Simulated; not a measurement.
# Si2, r2SCAN: a self-consistent calculation at fixed positions

Program: an electronic-structure code (development build), plane waves with its own PAW datasets. The system is an isolated atom, molecule or cluster in a periodic box.

## Input

Lengths are in Å, energies in eV and positions fractional. Keys for the starting density, mixing and convergence are left out.

```yaml
crystal:
  lattice:
    - [12.612958, 0.0, 0.0]
    - [0.0, 8.847402, 0.0]
    - [0.0, 0.0, 11.936598]
  atoms:
    - { symbol: Si, position: [0.325967, 0.541403, 0.666838] }
    - { symbol: Si, position: [0.163591, 0.541523, 0.701202] }
kpoints:
  mp_grid: { grid: [1, 1, 1], shift: [0.0, 0.0, 0.0] }
magnetization:
  spin_polarized: false
scf:
  occupations: { method: gaussian, width: 0.0853 }
  lower_state_search: "off"
hamiltonian:
  pseudopotentials: { kind: paw }
  xc: r2scan
basis:
  ecutwfc: 500
```

## Result

- Free energy: -1271.3603 eV per cell, -635.6801 eV per atom (its zero depends on the PAW datasets)
- Energy extrapolated to zero smearing: -1271.2982 eV per cell
- Valence electrons: 8
- k-points at the start of the run: 1
- Spin: not polarised

Electrons near each atom are the smooth valence density's integral over a sphere (radii in Å: Si 1.40). The spheres may overlap, only waves up to 11 Å⁻¹ are summed, and the values aren't ionic charges.

| Atom | Electrons |
|---|---|
| Si 1 | 3.00 |
| Si 2 | 3.00 |

Long-wave Fourier components of the smooth valence density, as its integral over the cell times exp(-iG·r), in electrons:

| h k l | d, Å | Re | Im |
|---|---|---|---|
| 1 0 0 | 12.613 | 0.21 | -6.50 |
| 0 0 1 | 11.937 | -2.93 | 6.66 |
| 0 1 0 | 8.847 | -6.58 | 1.75 |
| 1 0 1 | 8.670 | 5.64 | 2.70 |
| 1 0 -1 | 8.670 | -5.19 | 2.08 |
| 1 1 0 | 7.243 | 1.25 | 5.40 |
| 1 -1 0 | 7.243 | -1.60 | 5.30 |
| 0 1 1 | 7.108 | 0.95 | -6.13 |
| 0 1 -1 | 7.108 | 3.88 | 4.84 |
| 2 0 0 | 6.306 | -3.25 | -0.21 |
| 1 1 1 | 6.192 | -5.24 | -0.99 |
| 1 1 -1 | 6.192 | 3.81 | -2.86 |
| 1 -1 1 | 6.192 | -4.05 | -3.47 |
| 1 -1 -1 | 6.192 | 4.73 | -0.58 |

This state isn't known to be the ground state.
